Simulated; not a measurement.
# O9C3Ca2Na2, PBE: a self-consistent calculation at fixed positions

Program: an electronic-structure code (development build), plane waves with its own PAW datasets. The cell is strained, with displaced atoms. It was generated, and needn't be a real material.

## Input

Lengths are in Å, energies in eV and positions fractional. Keys for the starting density, mixing and convergence are left out.

```yaml
crystal:
  lattice:
    - [-4.933402, -0.004319, 0.023336]
    - [-0.021533, -5.35241, 3.460711]
    - [-0.011918, 5.396946, 3.529872]
  atoms:
    - { symbol: O, position: [0.499821, 0.880547, 0.273184] }
    - { symbol: O, position: [0.498111, 0.280316, 0.880346] }
    - { symbol: O, position: [0.279227, 0.872219, 0.563218] }
    - { symbol: O, position: [0.720561, 0.56114, 0.86614] }
    - { symbol: O, position: [0.729304, 0.872758, 0.563407] }
    - { symbol: O, position: [0.276934, 0.564704, 0.868016] }
    - { symbol: C, position: [0.505231, 0.87691, 0.471075] }
    - { symbol: C, position: [0.501567, 0.468086, 0.87636] }
    - { symbol: O, position: [0.995246, 0.044512, 0.04356] }
    - { symbol: O, position: [0.998986, 0.212659, 0.412238] }
    - { symbol: O, position: [0.999548, 0.411329, 0.212525] }
    - { symbol: C, position: [0.000722, 0.22931, 0.232058] }
    - { symbol: Ca, position: [0.000791, 0.214062, 0.783465] }
    - { symbol: Ca, position: [0.998553, 0.779932, 0.210229] }
    - { symbol: Na, position: [0.499434, 0.930438, 0.926982] }
    - { symbol: Na, position: [0.000822, 0.61379, 0.617304] }
kpoints:
  mp_grid: { grid: [4, 3, 3], shift: [0.5, 0.0, 0.0] }
magnetization:
  spin_polarized: false
scf:
  occupations: { method: fermi_dirac }
  lower_state_search: "off"
hamiltonian:
  pseudopotentials: { kind: paw }
  xc: pbe
basis:
  ecutwfc: 420
```

## Result

- Free energy: -12476.3738 eV per cell, -779.7734 eV per atom (its zero depends on the PAW datasets)
- Energy extrapolated to zero smearing: -12476.3738 eV per cell
- Valence electrons: 104
- k-points at the start of the run: 18
- Spin: not polarised

Electrons near each atom are the smooth valence density's integral over a sphere (radii in Å: O 0.95, C 1.06, Ca 1.40, Na 1.40). The spheres may overlap, only waves up to 11 Å⁻¹ are summed, and the values aren't ionic charges.

| Atom | Electrons |
|---|---|
| O 1 | 5.97 |
| O 2 | 6.11 |
| O 3 | 6.03 |
| O 4 | 6.07 |
| O 5 | 6.04 |
| O 6 | 6.03 |
| C 7 | 6.17 |
| C 8 | 6.54 |
| O 9 | 5.99 |
| O 10 | 6.11 |
| O 11 | 6.10 |
| C 12 | 6.58 |
| Ca 13 | 8.55 |
| Ca 14 | 8.54 |
| Na 15 | 8.38 |
| Na 16 | 8.57 |

Long-wave Fourier components of the smooth valence density, as the integral over the cell of the density times exp(-iG·r), in electrons:

| h k l | d, Å | Re | Im |
|---|---|---|---|
| 0 0 1 | 5.894 | 6.96 | 8.64 |
| 0 1 0 | 5.826 | 6.61 | 7.99 |
| 0 1 -1 | 5.374 | -8.17 | 0.36 |
| 1 0 0 | 4.933 | 14.3 | 0.23 |
| 1 0 1 | 3.796 | -8.71 | -11.5 |
| 1 1 0 | 3.781 | -8.83 | -11.1 |
| 1 0 -1 | 3.770 | -9.06 | 11.3 |
| 1 -1 0 | 3.748 | -8.83 | 11.5 |
| 1 1 -1 | 3.638 | 11.8 | -0.06 |
| 1 -1 1 | 3.631 | 11.8 | -0.01 |
| 0 1 1 | 3.495 | -2.32 | -17.4 |
| 0 1 -2 | 3.205 | -1.84 | 10.1 |
| 0 2 -1 | 3.172 | -2.08 | -10.5 |
| 0 0 2 | 2.947 | -2.09 | 8.51 |

This state isn't known to be the ground state.
